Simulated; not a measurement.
# Sr2Cd4, r2SCAN: a self-consistent calculation at fixed positions

Program: an electronic-structure code (development build), plane waves with its own PAW datasets. The cell is a known structure type with other elements put in, at an estimated volume. It was generated, and needn't be a real material.

## Input

Lengths are in Å, energies in eV and positions fractional. Keys for the starting density, mixing and convergence are left out.

```yaml
crystal:
  lattice:
    - [-2.642555, 4.310257, 4.324081]
    - [5.285111, 0.0, 0.0]
    - [2.642555, 4.310257, -4.324081]
  atoms:
    - { symbol: Sr, position: [0.302, 0.052, 0.198] }
    - { symbol: Sr, position: [0.698, 0.948, 0.802] }
    - { symbol: Cd, position: [0.274, 0.335, 0.604] }
    - { symbol: Cd, position: [0.896, 0.335, 0.226] }
    - { symbol: Cd, position: [0.726, 0.665, 0.396] }
    - { symbol: Cd, position: [0.104, 0.665, 0.774] }
kpoints:
  mp_grid: { grid: [3, 4, 3], shift: [0.5, 0.0, 0.5] }
magnetization:
  spin_polarized: false
scf:
  occupations: { method: cold, width: 0.2468 }
  lower_state_search: "off"
hamiltonian:
  pseudopotentials: { kind: paw }
  xc: r2scan
basis:
  ecutwfc: 500
```

## Result

- Free energy: -40184.9005 eV per cell, -6697.4834 eV per atom (its zero depends on the PAW datasets)
- Energy extrapolated to zero smearing: -40184.9022 eV per cell
- Valence electrons: 100
- k-points at the start of the run: 14
- Spin: not polarised

Electrons near each atom are the smooth valence density's integral over a sphere (radii in Å: Sr 1.40, Cd 1.40). The spheres may overlap, only waves up to 11 Å⁻¹ are summed, and the values aren't ionic charges.

| Atom | Electrons |
|---|---|
| Sr 1 | 7.93 |
| Sr 2 | 7.93 |
| Cd 3 | 18.69 |
| Cd 4 | 18.69 |
| Cd 5 | 18.69 |
| Cd 6 | 18.69 |

Long-wave Fourier components of the smooth valence density, as its integral over the cell times exp(-iG·r), in electrons:

| h k l | d, Å | Re | Im |
|---|---|---|---|
| 0 0 1 | 6.105 | -18.2 | 0.00 |
| 1 0 0 | 6.105 | 18.2 | 0.00 |
| 0 1 0 | 4.510 | -21.2 | 0.00 |
| 1 -1 -1 | 4.510 | -21.2 | 0.00 |
| 1 0 -1 | 4.324 | -21.2 | 0.00 |
| 1 0 1 | 4.310 | 34.2 | 0.00 |
| 0 1 -1 | 3.120 | 23.9 | 0.00 |
| 1 1 0 | 3.120 | -23.9 | 0.00 |
| 1 -1 -2 | 3.120 | 23.9 | 0.00 |
| 2 -1 -1 | 3.120 | -23.9 | 0.00 |
| 0 1 2 | 3.116 | -29.2 | 0.00 |
| 1 1 1 | 3.116 | -29.3 | 0.00 |
| 1 -1 1 | 3.116 | -29.3 | 0.00 |
| 2 -1 0 | 3.116 | -29.2 | 0.00 |

This state isn't known to be the ground state.
